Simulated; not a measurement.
# PIn, PBE with spin-orbit coupling: a self-consistent calculation at fixed positions

Program: an electronic-structure code (development build), plane waves with its own PAW datasets. The cell matches entry 9008852 of the Crystallography Open Database, at 1.031 times its volume per atom.

## Input

Lengths are in Å, energies in eV and positions fractional. Keys for the starting density, mixing and convergence are left out.

```yaml
crystal:
  lattice:
    - [0.0, 2.964039, 2.964039]
    - [2.964039, 0.0, 2.964039]
    - [2.964039, 2.964039, 0.0]
  atoms:
    - { symbol: P, position: [0.25, 0.25, 0.25] }
    - { symbol: In, position: [0.0, 0.0, 0.0] }
kpoints:
  mp_grid: { grid: [5, 5, 5], shift: [0.0, 0.0, 0.0] }
magnetization:
  noncollinear: true
  spin_orbit: true
scf:
  occupations: { method: methfessel_paxton, width: 0.2233 }
hamiltonian:
  pseudopotentials: { kind: paw_fr }
  xc: pbe
basis:
  ecutwfc: 420
```

## Result

- Free energy: -6355.8964 eV per cell, -3177.9482 eV per atom (its zero depends on the PAW datasets)
- Energy extrapolated to zero smearing: -6355.8966 eV per cell
- Valence electrons: 18
- k-points at the start of the run: 10
- Spin: spinor wavefunctions, with every site's spin moment under 0.01 μB

Electrons near each atom are the smooth valence density's integral over a sphere (radii in Å: P 1.39, In 1.40). The spheres may overlap, only waves up to 11 Å⁻¹ are summed, and the values aren't ionic charges.

| Atom | Electrons |
|---|---|
| P 1 | 4.55 |
| In 2 | 11.54 |

Long-wave Fourier components of the smooth valence density, as its integral over the cell times exp(-iG·r), in electrons:

| h k l | d, Å | Re | Im |
|---|---|---|---|
| 0 0 1 | 3.423 | 8.37 | -2.35 |
| 0 1 0 | 3.423 | 8.37 | -2.35 |
| 1 0 0 | 3.423 | 8.37 | -2.35 |
| 1 1 1 | 3.423 | 8.37 | 2.35 |
| 0 1 1 | 2.964 | 5.72 | 0.00 |
| 1 0 1 | 2.964 | 5.72 | 0.00 |
| 1 1 0 | 2.964 | 5.72 | 0.00 |
| 0 1 -1 | 2.096 | 5.51 | 0.00 |
| 1 0 -1 | 2.096 | 5.51 | 0.00 |
| 1 1 2 | 2.096 | 5.51 | 0.00 |
| 1 2 1 | 2.096 | 5.51 | 0.00 |
| 1 -1 0 | 2.096 | 5.51 | 0.00 |
| 2 1 1 | 2.096 | 5.51 | 0.00 |
| 0 1 2 | 1.787 | 3.94 | -0.01 |

This state isn't known to be the ground state.
